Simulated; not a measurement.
# PrTi, PBE: a self-consistent calculation at fixed positions

Program: an electronic-structure code (development build), plane waves with its own PAW datasets. The cell is a known structure type with other elements put in, at an estimated volume. It was generated, and needn't be a real material.

## Input

Lengths are in Å, energies in eV and positions fractional. Keys for the starting density, mixing and convergence are left out.

```yaml
crystal:
  lattice:
    - [0.0, 2.80994896, 2.80994896]
    - [2.80994896, 0.0, 2.80994896]
    - [2.80994896, 2.80994896, 0.0]
  atoms:
    - { symbol: Pr, position: [0.0, 0.0, 0.0] }
    - { symbol: Ti, position: [0.5, 0.5, 0.5] }
kpoints:
  mp_grid: { grid: [6, 6, 6], shift: [0.0, 0.0, 0.0] }
magnetization:
  spin_polarized: true
scf:
  occupations: { method: fermi_dirac, width: 0.0595 }
hamiltonian:
  pseudopotentials: { kind: paw }
  xc: pbe
basis:
  ecutwfc: 420
```

## Result

- Free energy: -9432.3342 eV per cell, -4716.1671 eV per atom (its zero depends on the PAW datasets)
- Energy extrapolated to zero smearing: -9432.2879 eV per cell
- Valence electrons: 25
- k-points at the start of the run: 16
- Spin: collinear
- Total spin moment of the cell: about 3.6 μB

Electrons near each atom are the smooth valence density's integral over a sphere (radii in Å: Pr 1.40, Ti 1.40). The spheres may overlap, only waves up to 11 Å⁻¹ are summed, and the values aren't ionic charges. The spin moments are the program's own, from other spheres that don't overlap.

| Atom | Electrons | Spin moment, μB |
|---|---|---|
| Pr 1 | 10.80 | 2.09 |
| Ti 2 | 11.09 | 0.93 |

Long-wave Fourier components of the smooth valence density, as its integral over the cell times exp(-iG·r), in electrons:

| h k l | d, Å | Re | Im |
|---|---|---|---|
| 0 0 1 | 3.245 | -1.52 | 0.00 |
| 0 1 0 | 3.245 | -1.52 | 0.00 |
| 1 0 0 | 3.245 | -1.52 | 0.00 |
| 1 1 1 | 3.245 | -1.52 | 0.00 |
| 0 1 1 | 2.810 | 11.9 | 0.00 |
| 1 0 1 | 2.810 | 11.9 | 0.00 |
| 1 1 0 | 2.810 | 11.9 | 0.00 |
| 0 1 -1 | 1.987 | 7.19 | 0.00 |
| 1 0 -1 | 1.987 | 7.19 | 0.00 |
| 1 1 2 | 1.987 | 7.19 | 0.00 |
| 1 2 1 | 1.987 | 7.19 | 0.00 |
| 1 -1 0 | 1.987 | 7.19 | 0.00 |
| 2 1 1 | 1.987 | 7.19 | 0.00 |
| 1 1 -1 | 1.694 | -2.61 | 0.00 |

This state isn't known to be the ground state. An open f shell has many self-consistent states, and a run often ends in a higher one.
